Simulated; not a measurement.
# HgSe4Cd, r2SCAN: a self-consistent calculation at fixed positions

Program: an electronic-structure code (development build), plane waves with its own PAW datasets. The cell is a known structure type with other elements put in, at an estimated volume. It was generated, and needn't be a real material.

## Input

Lengths are in Å, energies in eV and positions fractional. Keys for the starting density, mixing and convergence are left out.

```yaml
crystal:
  lattice:
    - [0.0, 0.0, 4.501414]
    - [5.967233, -5.967233, 2.250707]
    - [5.967233, 5.967233, -2.250707]
  atoms:
    - { symbol: Hg, position: [0.0, 0.0, 0.0] }
    - { symbol: Se, position: [0.424, 0.014, 0.282] }
    - { symbol: Se, position: [0.562, 0.282, 0.986] }
    - { symbol: Se, position: [0.156, 0.986, 0.718] }
    - { symbol: Se, position: [0.858, 0.718, 0.014] }
    - { symbol: Cd, position: [0.75, 0.5, 0.5] }
kpoints:
  mp_grid: { grid: [4, 2, 2], shift: [0.0, 0.0, 0.0] }
magnetization:
  spin_polarized: false
scf:
  occupations: { method: gaussian, width: 0.0322 }
  lower_state_search: "off"
hamiltonian:
  pseudopotentials: { kind: paw }
  xc: r2scan
basis:
  ecutwfc: 500
```

## Result

- Free energy: -44000.4454 eV per cell, -7333.4076 eV per atom (its zero depends on the PAW datasets)
- Energy extrapolated to zero smearing: -44000.4376 eV per cell
- Valence electrons: 104
- k-points at the start of the run: 12
- Spin: not polarised

Electrons near each atom are the smooth valence density's integral over a sphere (radii in Å: Hg 1.40, Se 1.40, Cd 1.40). The spheres may overlap, only waves up to 11 Å⁻¹ are summed, and the values aren't ionic charges.

| Atom | Electrons |
|---|---|
| Hg 1 | 18.47 |
| Se 2 | 14.58 |
| Se 3 | 14.58 |
| Se 4 | 14.58 |
| Se 5 | 14.58 |
| Cd 6 | 18.49 |

Long-wave Fourier components of the smooth valence density, as its integral over the cell times exp(-iG·r), in electrons:

| h k l | d, Å | Re | Im |
|---|---|---|---|
| 0 0 1 | 8.439 | 24.0 | 0.00 |
| 0 1 0 | 8.439 | 24.0 | 0.00 |
| 0 1 1 | 5.967 | 23.7 | 0.00 |
| 0 1 -1 | 5.967 | 23.7 | 0.00 |
| 0 0 2 | 4.220 | 33.0 | 0.00 |
| 0 2 0 | 4.220 | 33.0 | 0.00 |
| 1 0 0 | 4.212 | 7.34 | 14.3 |
| 1 0 -1 | 4.212 | 7.34 | -14.3 |
| 1 1 0 | 4.212 | 7.34 | -14.3 |
| 1 1 -1 | 4.212 | 7.34 | 14.3 |
| 0 1 -2 | 3.774 | -33.0 | 0.00 |
| 0 2 1 | 3.774 | -33.0 | 0.00 |
| 0 1 2 | 3.774 | -23.0 | 0.01 |
| 0 2 -1 | 3.774 | -23.0 | 0.00 |

This state isn't known to be the ground state.
